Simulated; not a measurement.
# BiB2Os3, r2SCAN: a self-consistent calculation at fixed positions

Program: an electronic-structure code (development build), plane waves with its own PAW datasets. The cell is a known structure type with other elements put in, then strained and with its atoms displaced. It was generated, and needn't be a real material.

## Input

Lengths are in Å, energies in eV and positions fractional. Keys for the starting density, mixing and convergence are left out.

```yaml
crystal:
  lattice:
    - [5.595433, 0.237827, -0.101385]
    - [-2.591752, 4.756551, 0.147836]
    - [-0.05463, 0.060442, 2.961786]
  atoms:
    - { symbol: Bi, position: [0.004389, 0.006683, 0.009582] }
    - { symbol: B, position: [0.279824, 0.6277, 0.971483] }
    - { symbol: B, position: [0.683103, 0.352144, 0.021801] }
    - { symbol: Os, position: [0.547772, 0.063751, 0.493731] }
    - { symbol: Os, position: [0.518511, 0.501484, 0.5311] }
    - { symbol: Os, position: [0.002349, 0.468787, 0.452017] }
kpoints:
  mp_grid: { grid: [4, 4, 6], shift: [0.0, 0.0, 0.5] }
magnetization:
  spin_polarized: false
scf:
  occupations: { method: fermi_dirac }
  lower_state_search: "off"
hamiltonian:
  pseudopotentials: { kind: paw }
  xc: r2scan
basis:
  ecutwfc: 500
```

## Result

- Free energy: -46912.6440 eV per cell, -7818.7740 eV per atom (its zero depends on the PAW datasets)
- Energy extrapolated to zero smearing: -46912.5756 eV per cell
- Valence electrons: 69
- k-points at the start of the run: 48
- Spin: not polarised

Electrons near each atom are the smooth valence density's integral over a sphere (radii in Å: Bi 1.40, B 1.15, Os 1.40). The spheres may overlap, only waves up to 11 Å⁻¹ are summed, and the values aren't ionic charges.

| Atom | Electrons |
|---|---|
| Bi 1 | 12.87 |
| B 2 | 3.20 |
| B 3 | 3.93 |
| Os 4 | 15.34 |
| Os 5 | 15.32 |
| Os 6 | 15.54 |

Long-wave Fourier components of the smooth valence density, as its integral over the cell times exp(-iG·r), in electrons:

| h k l | d, Å | Re | Im |
|---|---|---|---|
| 1 0 0 | 5.027 | -2.05 | 4.70 |
| 0 1 0 | 4.859 | -5.05 | -8.05 |
| 1 -1 0 | 4.668 | -3.41 | 0.03 |
| 0 0 1 | 2.958 | -15.8 | -1.73 |
| 1 1 0 | 2.912 | 3.24 | 3.07 |
| 2 -1 0 | 2.789 | 1.35 | 2.45 |
| 1 -2 0 | 2.702 | 1.48 | -6.03 |
| 0 1 1 | 2.576 | 11.9 | 4.04 |
| 1 0 -1 | 2.564 | 13.0 | 0.62 |
| 1 -1 -1 | 2.561 | 12.3 | -3.58 |
| 1 0 1 | 2.535 | 13.2 | -6.93 |
| 2 0 0 | 2.513 | 25.4 | -7.00 |
| 0 1 -1 | 2.480 | 13.0 | 3.75 |
| 1 -1 1 | 2.441 | 12.1 | 3.41 |

This state isn't known to be the ground state.
